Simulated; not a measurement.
# Cu2GeZnS4, r2SCAN: a self-consistent calculation at fixed positions

Program: an electronic-structure code (development build), plane waves with its own PAW datasets. The cell is a known structure type with other elements put in, then strained and with its atoms displaced. It was generated, and needn't be a real material.

## Input

Lengths are in Å, energies in eV and positions fractional. Keys for the starting density, mixing and convergence are left out.

```yaml
crystal:
  lattice:
    - [-0.007707, 5.364533, -0.089451]
    - [5.345939, -0.007707, -0.021244]
    - [2.690028, 2.766468, -5.211448]
  atoms:
    - { symbol: Cu, position: [0.261108, 0.770171, 0.501095] }
    - { symbol: Cu, position: [0.751834, 0.244801, 0.499083] }
    - { symbol: Ge, position: [0.512086, 0.497595, 0.993789] }
    - { symbol: Zn, position: [0.032704, 0.99476, 0.978776] }
    - { symbol: S, position: [0.385438, 0.388766, 0.760441] }
    - { symbol: S, position: [0.608873, 0.130559, 0.27343] }
    - { symbol: S, position: [0.876749, 0.880419, 0.719974] }
    - { symbol: S, position: [0.12436, 0.625166, 0.246689] }
kpoints:
  mp_grid: { grid: [4, 4, 4], shift: [0.0, 0.0, 0.5] }
magnetization:
  spin_polarized: true
  magnetic_field: 3.11
scf:
  occupations: { method: methfessel_paxton, width: 0.0572 }
hamiltonian:
  pseudopotentials: { kind: paw }
  xc: r2scan
basis:
  ecutwfc: 500
```

## Result

- Free energy: -24518.3267 eV per cell, -3064.7908 eV per atom (its zero depends on the PAW datasets)
- Energy extrapolated to zero smearing: -24518.3267 eV per cell
- Valence electrons: 88
- k-points at the start of the run: 32
- Spin: collinear, with every site's spin moment under 0.01 μB

Electrons near each atom are the smooth valence density's integral over a sphere (radii in Å: Cu 1.40, Ge 1.40, Zn 1.40, S 1.32). The spheres may overlap, only waves up to 11 Å⁻¹ are summed, and the values aren't ionic charges.

| Atom | Electrons |
|---|---|
| Cu 1 | 18.94 |
| Cu 2 | 18.99 |
| Ge 3 | 13.29 |
| Zn 4 | 11.38 |
| S 5 | 5.56 |
| S 6 | 5.55 |
| S 7 | 5.57 |
| S 8 | 5.48 |

Long-wave Fourier components of the smooth valence density, as the integral over the cell of the density times exp(-iG·r), in electrons:

| h k l | d, Å | Re | Im |
|---|---|---|---|
| 0 0 1 | 5.154 | -13.3 | 1.77 |
| 1 0 1 | 4.824 | -1.05 | -1.56 |
| 0 1 1 | 4.761 | -6.05 | 0.91 |
| 0 1 0 | 4.730 | 0.93 | 0.10 |
| 1 0 0 | 4.693 | -3.10 | -1.28 |
| 1 -1 0 | 3.792 | -12.1 | -3.75 |
| 1 1 1 | 3.780 | -11.5 | 2.25 |
| 1 1 2 | 3.092 | 47.0 | -12.4 |
| 1 -1 1 | 3.081 | 47.2 | 9.74 |
| 1 -1 -1 | 3.028 | 47.1 | -14.6 |
| 1 1 0 | 3.006 | 47.1 | 5.92 |
| 1 0 2 | 2.938 | -1.68 | -0.79 |
| 0 1 2 | 2.901 | 3.03 | 1.07 |
| 0 1 -1 | 2.880 | -3.83 | -0.58 |

This state isn't known to be the ground state.
